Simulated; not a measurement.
# Sc10Pb6, a composed functional: a self-consistent calculation at fixed positions

Program: an electronic-structure code (development build), plane waves with its own PAW datasets. The cell matches entry 2310215 of the Crystallography Open Database, at 1.020 times its volume per atom.

## Input

Lengths are in Å, energies in eV and positions fractional. Keys for the starting density, mixing and convergence are left out.

```yaml
crystal:
  lattice:
    - [8.523148, 0.0, 0.0]
    - [-4.261574, 7.381266, 0.0]
    - [0.0, 0.0, 6.198836]
  atoms:
    - { symbol: Sc, position: [0.3333, 0.6667, 0.0] }
    - { symbol: Sc, position: [0.6666, 0.3333, 0.5] }
    - { symbol: Sc, position: [0.6667, 0.3333, 0.0] }
    - { symbol: Sc, position: [0.3334, 0.6667, 0.5] }
    - { symbol: Pb, position: [0.606, 0.0, 0.25] }
    - { symbol: Pb, position: [0.606, 0.606, 0.75] }
    - { symbol: Pb, position: [0.0, 0.606, 0.25] }
    - { symbol: Pb, position: [0.394, 0.0, 0.75] }
    - { symbol: Pb, position: [0.394, 0.394, 0.25] }
    - { symbol: Pb, position: [0.0, 0.394, 0.75] }
    - { symbol: Sc, position: [0.24, 0.0, 0.25] }
    - { symbol: Sc, position: [0.24, 0.24, 0.75] }
    - { symbol: Sc, position: [0.0, 0.24, 0.25] }
    - { symbol: Sc, position: [0.76, 0.0, 0.75] }
    - { symbol: Sc, position: [0.76, 0.76, 0.25] }
    - { symbol: Sc, position: [0.0, 0.76, 0.75] }
kpoints:
  mp_grid: { grid: [3, 3, 3], shift: [0.0, 0.0, 0.0] }
magnetization:
  spin_polarized: false
scf:
  occupations: { method: methfessel_paxton, width: 0.1871 }
  lower_state_search: "off"
hamiltonian:
  pseudopotentials: { kind: paw }
  xc: { exchange: r2scan, correlation: pbe }
basis:
  ecutwfc: 500
```

## Result

- Free energy: -92928.8159 eV per cell, -5808.0510 eV per atom (its zero depends on the PAW datasets)
- Energy extrapolated to zero smearing: -92928.8173 eV per cell
- Valence electrons: 194
- k-points at the start of the run: 10
- Spin: not polarised

Electrons near each atom are the smooth valence density's integral over a sphere (radii in Å: Sc 1.40, Pb 1.40). The spheres may overlap, only waves up to 11 Å⁻¹ are summed, and the values aren't ionic charges.

| Atom | Electrons |
|---|---|
| Sc 1 | 9.47 |
| Sc 2 | 9.47 |
| Sc 3 | 9.47 |
| Sc 4 | 9.47 |
| Pb 5 | 12.31 |
| Pb 6 | 12.32 |
| Pb 7 | 12.32 |
| Pb 8 | 12.31 |
| Pb 9 | 12.32 |
| Pb 10 | 12.32 |
| Sc 11 | 9.32 |
| Sc 12 | 9.32 |
| Sc 13 | 9.32 |
| Sc 14 | 9.32 |
| Sc 15 | 9.32 |
| Sc 16 | 9.32 |

Long-wave Fourier components of the smooth valence density, as its integral over the cell times exp(-iG·r), in electrons:

| h k l | d, Å | Re | Im |
|---|---|---|---|
| 0 1 0 | 7.381 | -11.8 | 0.00 |
| 1 0 0 | 7.381 | -11.8 | 0.00 |
| 1 -1 0 | 7.381 | -11.8 | 0.00 |
| 1 1 0 | 4.262 | -8.53 | 0.00 |
| 1 -2 0 | 4.262 | -8.53 | 0.00 |
| 2 -1 0 | 4.262 | -8.53 | 0.00 |
| 0 2 0 | 3.691 | -2.16 | 0.00 |
| 2 0 0 | 3.691 | -2.15 | 0.00 |
| 2 -2 0 | 3.691 | -2.15 | 0.00 |
| 1 1 1 | 3.512 | 12.3 | 0.00 |
| 1 1 -1 | 3.512 | -12.3 | 0.00 |
| 1 -2 1 | 3.512 | 12.3 | 0.00 |
| 1 -2 -1 | 3.512 | -12.3 | 0.00 |
| 2 -1 1 | 3.512 | -12.3 | 0.00 |

This state isn't known to be the ground state.
